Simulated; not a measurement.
# Rh4Ti4As4, LDA with spin-orbit coupling: a self-consistent calculation at fixed positions

Program: an electronic-structure code (development build), plane waves with its own PAW datasets. The cell matches entry 1008991 of the Crystallography Open Database, at 1.036 times its volume per atom.

## Input

Lengths are in Å, energies in eV and positions fractional. Keys for the starting density, mixing and convergence are left out.

```yaml
crystal:
  lattice:
    - [6.409711, 0.0, 0.0]
    - [0.0, 3.861613, 0.0]
    - [0.0, 0.0, 7.47631]
  atoms:
    - { symbol: Rh, position: [0.855, 0.25, 0.064] }
    - { symbol: Rh, position: [0.645, 0.75, 0.564] }
    - { symbol: Rh, position: [0.355, 0.25, 0.436] }
    - { symbol: Rh, position: [0.145, 0.75, 0.936] }
    - { symbol: Ti, position: [0.972, 0.25, 0.684] }
    - { symbol: Ti, position: [0.528, 0.75, 0.184] }
    - { symbol: Ti, position: [0.472, 0.25, 0.816] }
    - { symbol: Ti, position: [0.028, 0.75, 0.316] }
    - { symbol: As, position: [0.243, 0.25, 0.122] }
    - { symbol: As, position: [0.257, 0.75, 0.622] }
    - { symbol: As, position: [0.743, 0.25, 0.378] }
    - { symbol: As, position: [0.757, 0.75, 0.878] }
kpoints:
  mp_grid: { grid: [3, 5, 3], shift: [0.0, 0.5, 0.0] }
magnetization:
  noncollinear: true
  spin_orbit: true
scf:
  occupations: { method: fermi_dirac }
hamiltonian:
  pseudopotentials: { kind: paw_fr }
  xc: lda
basis:
  ecutwfc: 420
```

## Result

- Free energy: -54029.1299 eV per cell, -4502.4275 eV per atom (its zero depends on the PAW datasets)
- Energy extrapolated to zero smearing: -54029.0412 eV per cell
- Valence electrons: 176
- k-points at the start of the run: 12
- Spin: spinor wavefunctions, with every site's spin moment under 0.01 μB

Electrons near each atom are the smooth valence density's integral over a sphere (radii in Å: Rh 1.40, Ti 1.40, As 1.40). The spheres may overlap, only waves up to 11 Å⁻¹ are summed, and the values aren't ionic charges.

| Atom | Electrons |
|---|---|
| Rh 1 | 16.54 |
| Rh 2 | 16.54 |
| Rh 3 | 16.54 |
| Rh 4 | 16.54 |
| Ti 5 | 10.85 |
| Ti 6 | 10.85 |
| Ti 7 | 10.85 |
| Ti 8 | 10.85 |
| As 9 | 14.58 |
| As 10 | 14.58 |
| As 11 | 14.58 |
| As 12 | 14.58 |

Long-wave Fourier components of the smooth valence density, as its integral over the cell times exp(-iG·r), in electrons:

| h k l | d, Å | Re | Im |
|---|---|---|---|
| 1 0 1 | 4.866 | 18.1 | 0.00 |
| 1 0 -1 | 4.866 | 18.1 | 0.00 |
| 0 0 2 | 3.738 | 13.6 | 0.00 |
| 0 1 1 | 3.431 | -19.4 | 0.00 |
| 0 1 -1 | 3.431 | 19.4 | 0.00 |
| 1 0 2 | 3.229 | -12.1 | 0.00 |
| 1 0 -2 | 3.229 | 12.1 | 0.00 |
| 2 0 0 | 3.205 | -24.2 | 0.00 |
| 1 1 1 | 3.025 | 0.26 | 0.00 |
| 1 1 -1 | 3.025 | 0.26 | 0.00 |
| 1 -1 1 | 3.025 | -0.26 | 0.00 |
| 1 -1 -1 | 3.025 | -0.26 | 0.00 |
| 2 0 1 | 2.946 | 4.59 | 0.00 |
| 2 0 -1 | 2.946 | -4.59 | 0.00 |

This state isn't known to be the ground state.
